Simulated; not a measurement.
# CaAu2Ge2, PBE: a self-consistent calculation at fixed positions

Program: an electronic-structure code (development build), plane waves with its own PAW datasets. The cell matches entry 7209401 of the Crystallography Open Database, at 1.022 times its volume per atom.

## Input

Lengths are in Å, energies in eV and positions fractional. Keys for the starting density, mixing and convergence are left out.

```yaml
crystal:
  lattice:
    - [0.0, 4.462914, 0.0]
    - [4.462914, 0.0, 0.0]
    - [2.231457, 2.231457, -5.153003]
  atoms:
    - { symbol: Ca, position: [0.0, 0.0, 0.0] }
    - { symbol: Au, position: [0.75, 0.25, 0.5] }
    - { symbol: Au, position: [0.25, 0.75, 0.5] }
    - { symbol: Ge, position: [0.379, 0.379, 0.242] }
    - { symbol: Ge, position: [0.621, 0.621, 0.758] }
kpoints:
  mp_grid: { grid: [5, 5, 4], shift: [0.0, 0.0, 0.0] }
magnetization:
  spin_polarized: false
scf:
  occupations: { method: tetrahedron }
  lower_state_search: "off"
hamiltonian:
  pseudopotentials: { kind: paw }
  xc: pbe
basis:
  ecutwfc: 420
```

## Result

- Free energy: -36707.6510 eV per cell, -7341.5302 eV per atom (its zero depends on the PAW datasets)
- Valence electrons: 76
- k-points at the start of the run: 33
- Spin: not polarised

Electrons near each atom are the smooth valence density's integral over a sphere (radii in Å: Ca 1.40, Au 1.40, Ge 1.40). The spheres may overlap, only waves up to 11 Å⁻¹ are summed, and the values aren't ionic charges.

| Atom | Electrons |
|---|---|
| Ca 1 | 8.31 |
| Au 2 | 18.01 |
| Au 3 | 18.01 |
| Ge 4 | 13.12 |
| Ge 5 | 13.12 |

Long-wave Fourier components of the smooth valence density, as its integral over the cell times exp(-iG·r), in electrons:

| h k l | d, Å | Re | Im |
|---|---|---|---|
| 0 0 1 | 5.153 | -22.9 | 0.00 |
| 0 1 0 | 4.095 | -9.33 | 0.00 |
| 0 1 1 | 4.095 | -9.33 | 0.00 |
| 1 0 0 | 4.095 | -9.33 | 0.00 |
| 1 0 1 | 4.095 | -9.33 | 0.00 |
| 1 1 1 | 3.156 | 1.18 | 0.00 |
| 1 -1 0 | 3.156 | 1.17 | 0.00 |
| 0 1 2 | 2.722 | 16.9 | 0.00 |
| 0 1 -1 | 2.722 | 16.9 | 0.00 |
| 1 0 2 | 2.722 | 16.9 | 0.00 |
| 1 0 -1 | 2.722 | 16.9 | 0.00 |
| 1 1 0 | 2.691 | 27.0 | 0.00 |
| 1 1 2 | 2.691 | 27.0 | 0.00 |
| 1 -1 1 | 2.691 | 27.0 | 0.00 |

This state isn't known to be the ground state.
